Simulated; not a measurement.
# Au2Pb6Cs2, a composed functional: a self-consistent calculation at fixed positions

Program: an electronic-structure code (development build), plane waves with its own PAW datasets. The cell is a slab in vacuum. It was generated, and needn't be a real material.

## Input

Lengths are in Å, energies in eV and positions fractional. Keys for the starting density, mixing and convergence are left out.

```yaml
crystal:
  lattice:
    - [8.037732, 0.0, 0.0]
    - [3.832622, -6.772629, 0.0]
    - [0.0, 0.0, 22.00419817]
  atoms:
    - { symbol: Au, position: [0.867021, 0.876269, 0.46820658] }
    - { symbol: Au, position: [0.207406, 0.210686, 0.61371008] }
    - { symbol: Pb, position: [0.013031, 0.028227, 0.53083798] }
    - { symbol: Pb, position: [0.013663, 0.578131, 0.53191864] }
    - { symbol: Pb, position: [0.71136, 0.72737, 0.40358788] }
    - { symbol: Pb, position: [0.718461, 0.175718, 0.40198192] }
    - { symbol: Pb, position: [0.254758, 0.679025, 0.38628992] }
    - { symbol: Pb, position: [0.481274, 0.085522, 0.55390435] }
    - { symbol: Cs, position: [0.20385, 0.194866, 0.39519545] }
    - { symbol: Cs, position: [0.532362, 0.551036, 0.54305949] }
kpoints:
  mp_grid: { grid: [3, 3, 1], shift: [0.0, 0.0, 0.0] }
magnetization:
  spin_polarized: false
scf:
  occupations: { method: cold, width: 0.0252 }
  lower_state_search: "off"
hamiltonian:
  pseudopotentials: { kind: paw }
  xc:
    exchange: { pbe: { weight: 1.0, kappa: 1.155, mu: 0.262 } }
    correlation: pbe
efield:
  axis: 3
  dipole_correction: true
basis:
  ecutwfc: 420
```

## Result

- Free energy: -109829.4350 eV per cell, -10982.9435 eV per atom (its zero depends on the PAW datasets)
- Energy extrapolated to zero smearing: -109829.4350 eV per cell
- Valence electrons: 140
- k-points at the start of the run: 5
- Spin: not polarised

Electrons near each atom are the smooth valence density's integral over a sphere (radii in Å: Au 1.40, Pb 1.40, Cs 1.40). The spheres may overlap, only waves up to 11 Å⁻¹ are summed, and the values aren't ionic charges.

| Atom | Electrons |
|---|---|
| Au 1 | 18.38 |
| Au 2 | 17.96 |
| Pb 3 | 12.09 |
| Pb 4 | 12.09 |
| Pb 5 | 12.06 |
| Pb 6 | 12.07 |
| Pb 7 | 11.88 |
| Pb 8 | 12.16 |
| Cs 9 | 6.71 |
| Cs 10 | 6.70 |

Long-wave Fourier components of the smooth valence density, as its integral over the cell times exp(-iG·r), in electrons:

| h k l | d, Å | Re | Im |
|---|---|---|---|
| 0 0 1 | 22.004 | -121 | -9.28 |
| 0 0 2 | 11.002 | 74.1 | 12.3 |
| 0 0 3 | 7.335 | -21.1 | -6.85 |
| 1 0 0 | 6.995 | 17.8 | -1.11 |
| 1 1 0 | 6.829 | -15.5 | 17.4 |
| 0 1 0 | 6.773 | 22.4 | 0.47 |
| 1 0 1 | 6.667 | -1.82 | -1.12 |
| 1 0 -1 | 6.667 | -33.0 | -4.59 |
| 1 1 1 | 6.522 | 22.4 | -32.3 |
| 1 1 -1 | 6.522 | 2.66 | -3.33 |
| 0 1 1 | 6.473 | -2.91 | -0.95 |
| 0 1 -1 | 6.473 | -38.4 | -5.09 |
| 1 0 2 | 5.903 | -9.11 | 9.99 |
| 1 0 -2 | 5.903 | 42.1 | 13.7 |

This state isn't known to be the ground state.
